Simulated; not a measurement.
# In6Er2, PBE +U: a self-consistent calculation at fixed positions

Program: an electronic-structure code (development build), plane waves with its own PAW datasets. The cell matches entry 1525489 of the Crystallography Open Database, at 0.970 times its volume per atom.

## Input

Lengths are in Å, energies in eV and positions fractional. Keys for the starting density, mixing and convergence are left out.

```yaml
crystal:
  lattice:
    - [9.01368639, 0.0, 0.0]
    - [0.0, 4.50684319, 0.0]
    - [0.0, 0.0, 4.50684319]
  atoms:
    - { symbol: In, position: [0.0, 0.5, 0.5], spin: 0.0 }
    - { symbol: In, position: [0.5, 0.5, 0.5], spin: 0.0 }
    - { symbol: In, position: [0.25, 0.0, 0.5], spin: 0.0 }
    - { symbol: In, position: [0.75, 0.0, 0.5], spin: 0.0 }
    - { symbol: In, position: [0.25, 0.5, 0.0], spin: 0.0 }
    - { symbol: In, position: [0.75, 0.5, 0.0], spin: 0.0 }
    - { symbol: Er, position: [0.0, 0.0, 0.0], spin: 3.0 }
    - { symbol: Er, position: [0.5, 0.0, 0.0], spin: 3.0 }
kpoints:
  mp_grid: { grid: [2, 4, 4], shift: [0.0, 0.5, 0.5] }
magnetization:
  spin_polarized: true
scf:
  occupations: { method: fermi_dirac, width: 0.022 }
hamiltonian:
  pseudopotentials: { kind: paw }
  xc: pbe
  hubbard:
    projectors: all-electron-ortho-atomic
    sites: [{ species: Er, l: f, u_eff: 4.88 }]
basis:
  ecutwfc: 420
```

## Result

- Free energy: -57762.9192 eV per cell, -7220.3649 eV per atom (its zero depends on the PAW datasets)
- Energy extrapolated to zero smearing: -57762.9169 eV per cell
- Valence electrons: 122
- k-points at the start of the run: 16 (the crystal's symmetry wasn't imposed)
- Spin: collinear
- Total spin moment of the cell: about 6.0 μB

Electrons near each atom are the smooth valence density's integral over a sphere (radii in Å: In 1.40, Er 1.40). The spheres may overlap, only waves up to 11 Å⁻¹ are summed, and the values aren't ionic charges. The spin moments are the program's own, from other spheres that don't overlap.

| Atom | Electrons | Spin moment, μB |
|---|---|---|
| In 1 | 11.55 | -0.01 |
| In 2 | 11.55 | -0.01 |
| In 3 | 11.55 | 0.00 |
| In 4 | 11.55 | 0.00 |
| In 5 | 11.55 | 0.00 |
| In 6 | 11.55 | 0.00 |
| Er 7 | 19.91 | 2.99 |
| Er 8 | 19.91 | 2.99 |

Long-wave Fourier components of the smooth valence density, as its integral over the cell times exp(-iG·r), in electrons:

| h k l | d, Å | Re | Im |
|---|---|---|---|
| 2 0 0 | 4.507 | 15.6 | 0.00 |
| 0 0 1 | 4.507 | 15.6 | 0.00 |
| 0 1 0 | 4.507 | 15.6 | 0.00 |
| 2 0 1 | 3.187 | 13.8 | 0.00 |
| 2 0 -1 | 3.187 | 13.8 | 0.00 |
| 2 1 0 | 3.187 | 13.8 | 0.00 |
| 2 -1 0 | 3.187 | 13.8 | 0.00 |
| 0 1 1 | 3.187 | 13.8 | 0.00 |
| 0 1 -1 | 3.187 | 13.8 | 0.00 |
| 2 1 1 | 2.602 | 65.2 | 0.00 |
| 2 1 -1 | 2.602 | 65.2 | 0.00 |
| 2 -1 1 | 2.602 | 65.2 | 0.00 |
| 2 -1 -1 | 2.602 | 65.2 | 0.00 |
| 4 0 0 | 2.253 | 56.1 | 0.00 |

This state isn't known to be the ground state. An open f shell has many self-consistent states, and a run often ends in a higher one.
